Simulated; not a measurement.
# Pt2Cl4, PBE: a self-consistent calculation at fixed positions

Program: an electronic-structure code (development build), plane waves with its own PAW datasets. The cell is a known structure type with other elements put in, then strained and with its atoms displaced. It was generated, and needn't be a real material.

## Input

Lengths are in Å, energies in eV and positions fractional. Keys for the starting density, mixing and convergence are left out.

```yaml
crystal:
  lattice:
    - [3.943147, 0.00682, 0.004447]
    - [0.005979, 3.295141, -0.037397]
    - [0.012839, -0.123163, 11.425253]
  atoms:
    - { symbol: Pt, position: [0.916482, 0.53114, 0.024751] }
    - { symbol: Pt, position: [0.553826, 0.090787, 0.510241] }
    - { symbol: Cl, position: [0.193942, 0.042647, 0.113916] }
    - { symbol: Cl, position: [0.363457, 0.537398, 0.632386] }
    - { symbol: Cl, position: [0.675956, 0.459221, 0.375056] }
    - { symbol: Cl, position: [0.813921, 0.035768, 0.859073] }
kpoints:
  mp_grid: { grid: [5, 6, 2], shift: [0.5, 0.5, 0.5] }
magnetization:
  spin_polarized: false
scf:
  occupations: { method: fermi_dirac }
  lower_state_search: "off"
hamiltonian:
  pseudopotentials: { kind: paw }
  xc: pbe
basis:
  ecutwfc: 420
```

## Result

- Free energy: -29363.8918 eV per cell, -4893.9820 eV per atom (its zero depends on the PAW datasets)
- Energy extrapolated to zero smearing: -29363.8868 eV per cell
- Valence electrons: 64
- k-points at the start of the run: 30
- Spin: not polarised

Electrons near each atom are the smooth valence density's integral over a sphere (radii in Å: Pt 1.40, Cl 1.28). The spheres may overlap, only waves up to 11 Å⁻¹ are summed, and the values aren't ionic charges.

| Atom | Electrons |
|---|---|
| Pt 1 | 17.00 |
| Pt 2 | 17.37 |
| Cl 3 | 6.41 |
| Cl 4 | 6.40 |
| Cl 5 | 6.51 |
| Cl 6 | 6.13 |

Long-wave Fourier components of the smooth valence density, as its integral over the cell times exp(-iG·r), in electrons:

| h k l | d, Å | Re | Im |
|---|---|---|---|
| 0 0 1 | 11.423 | -0.14 | -0.53 |
| 0 0 2 | 5.712 | 29.1 | -6.59 |
| 1 0 0 | 3.943 | -2.65 | 11.5 |
| 0 0 3 | 3.808 | -0.89 | -5.41 |
| 1 0 1 | 3.730 | 28.4 | -1.89 |
| 1 0 -1 | 3.725 | 28.2 | 3.88 |
| 0 1 0 | 3.295 | -1.70 | -6.13 |
| 1 0 2 | 3.248 | -11.9 | 7.50 |
| 1 0 -2 | 3.241 | 9.54 | 9.04 |
| 0 1 -1 | 3.184 | -9.98 | 4.51 |
| 0 1 1 | 3.147 | -11.1 | 9.80 |
| 0 1 -2 | 2.881 | -2.29 | -5.78 |
| 0 0 4 | 2.856 | 5.94 | -10.3 |
| 0 1 2 | 2.827 | 0.39 | -1.65 |

This state isn't known to be the ground state.
